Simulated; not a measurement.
# H2Sm, PBE: a self-consistent calculation at fixed positions

Program: an electronic-structure code (development build), plane waves with its own PAW datasets. The cell is a known structure type with other elements put in, then strained and with its atoms displaced. It was generated, and needn't be a real material.

## Input

Lengths are in Å, energies in eV and positions fractional. Keys for the starting density, mixing and convergence are left out.

```yaml
crystal:
  lattice:
    - [-1.906121, 1.821043, 2.378023]
    - [1.956144, -1.914421, 2.492389]
    - [1.941315, 1.949616, -2.452494]
  atoms:
    - { symbol: H, position: [0.757058, 0.275441, 0.494738] }
    - { symbol: H, position: [0.268967, 0.778093, 0.524871] }
    - { symbol: Sm, position: [0.031619, 0.973937, 0.994736] }
kpoints:
  mp_grid: { grid: [6, 6, 7], shift: [0.0, 0.0, 0.5] }
magnetization:
  spin_polarized: false
scf:
  occupations: { method: fermi_dirac }
  lower_state_search: "off"
hamiltonian:
  pseudopotentials: { kind: paw }
  xc: pbe
basis:
  ecutwfc: 420
```

## Result

- Free energy: -8273.3746 eV per cell, -2757.7915 eV per atom (its zero depends on the PAW datasets)
- Energy extrapolated to zero smearing: -8273.0397 eV per cell
- Valence electrons: 18
- k-points at the start of the run: 128
- Spin: not polarised

Electrons near each atom are the smooth valence density's integral over a sphere (radii in Å: H 0.66, Sm 1.40). The spheres may overlap, only waves up to 11 Å⁻¹ are summed, and the values aren't ionic charges.

| Atom | Electrons |
|---|---|
| H 1 | 0.70 |
| H 2 | 0.70 |
| Sm 3 | 13.76 |

Long-wave Fourier components of the smooth valence density, as the integral over the cell of the density times exp(-iG·r), in electrons:

| h k l | d, Å | Re | Im |
|---|---|---|---|
| 0 1 0 | 3.073 | 8.75 | 1.43 |
| 0 1 -1 | 3.038 | 8.81 | 1.12 |
| 1 0 -1 | 3.011 | 8.36 | -1.98 |
| 1 0 0 | 2.925 | 8.20 | -1.65 |
| 0 0 1 | 2.735 | 6.44 | 0.36 |
| 1 -1 0 | 2.683 | 5.81 | -2.89 |
| 1 1 -1 | 2.433 | 5.61 | -0.22 |
| 1 -1 -1 | 1.948 | 5.45 | -1.74 |
| 1 -1 1 | 1.884 | 5.22 | -1.46 |
| 0 2 -1 | 1.842 | 4.99 | 1.03 |
| 1 1 -2 | 1.830 | 5.12 | -0.54 |
| 1 1 0 | 1.806 | 4.98 | -0.35 |
| 2 0 -1 | 1.766 | 4.40 | -1.73 |
| 0 1 1 | 1.642 | 3.21 | 0.67 |

This state isn't known to be the ground state. Spin polarisation was switched off, and a magnetic state may lie much lower.
